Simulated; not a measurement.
# I2Si2Se4Mn2, PBE with spin-orbit coupling: a self-consistent calculation at fixed positions

Program: an electronic-structure code (development build), plane waves with its own PAW datasets. The cell is a known structure type with other elements put in, then strained and with its atoms displaced. It was generated, and needn't be a real material.

## Input

Lengths are in Å, energies in eV and positions fractional. Keys for the starting density, mixing and convergence are left out.

```yaml
crystal:
  lattice:
    - [0.020366, 4.027181, 0.005576]
    - [6.643658, -1.979985, -0.075198]
    - [0.333627, -0.012829, -9.293144]
  atoms:
    - { symbol: I, position: [0.314683, 0.736866, 0.932587] }
    - { symbol: I, position: [0.585907, 0.25987, 0.09212] }
    - { symbol: Si, position: [0.24954, 0.546491, 0.321979] }
    - { symbol: Si, position: [0.704468, 0.400215, 0.651679] }
    - { symbol: Se, position: [0.064388, 0.154338, 0.727663] }
    - { symbol: Se, position: [0.896481, 0.846607, 0.271865] }
    - { symbol: Se, position: [0.330813, 0.725506, 0.556836] }
    - { symbol: Se, position: [0.607532, 0.263876, 0.457641] }
    - { symbol: Mn, position: [0.969722, 0.006386, 0.494656] }
    - { symbol: Mn, position: [0.010237, 0.000115, 0.987658] }
kpoints:
  mp_grid: { grid: [5, 3, 2], shift: [0.5, 0.5, 0.0] }
magnetization:
  noncollinear: true
  spin_orbit: true
scf:
  occupations: { method: fermi_dirac }
hamiltonian:
  pseudopotentials: { kind: paw_fr }
  xc: pbe
basis:
  ecutwfc: 420
```

## Result

- Free energy: -45976.1359 eV per cell, -4597.6136 eV per atom (its zero depends on the PAW datasets)
- Energy extrapolated to zero smearing: -45975.8748 eV per cell
- Valence electrons: 136
- k-points at the start of the run: 16
- Spin: spinor wavefunctions, with every site's spin moment under 0.01 μB

Electrons near each atom are the smooth valence density's integral over a sphere (radii in Å: I 1.40, Si 1.40, Se 1.40, Mn 1.40). The spheres may overlap, only waves up to 11 Å⁻¹ are summed, and the values aren't ionic charges.

| Atom | Electrons |
|---|---|
| I 1 | 15.08 |
| I 2 | 15.05 |
| Si 3 | 2.77 |
| Si 4 | 3.35 |
| Se 5 | 15.00 |
| Se 6 | 14.91 |
| Se 7 | 14.87 |
| Se 8 | 15.26 |
| Mn 9 | 14.35 |
| Mn 10 | 14.19 |

Long-wave Fourier components of the smooth valence density, as its integral over the cell times exp(-iG·r), in electrons:

| h k l | d, Å | Re | Im |
|---|---|---|---|
| 0 0 1 | 9.289 | -8.87 | -0.52 |
| 0 1 0 | 6.647 | 33.0 | -1.60 |
| 0 1 1 | 5.529 | 4.15 | 3.18 |
| 0 1 -1 | 5.290 | -1.25 | 2.03 |
| 0 0 2 | 4.644 | 32.9 | -1.87 |
| 0 1 2 | 3.894 | -4.80 | 4.60 |
| 1 0 0 | 3.865 | 13.2 | -3.93 |
| 1 -1 0 | 3.843 | 11.5 | -3.07 |
| 0 1 -2 | 3.726 | 20.1 | -1.99 |
| 1 0 1 | 3.582 | 22.3 | 0.01 |
| 1 -1 -1 | 3.572 | 19.7 | -0.85 |
| 1 0 -1 | 3.555 | -23.1 | -11.1 |
| 1 -1 1 | 3.531 | -21.1 | -8.02 |
| 0 2 0 | 3.323 | -28.9 | -2.20 |

A later search on this cell and these settings reached a state 291 meV per atom lower, so the state above isn't the ground state.
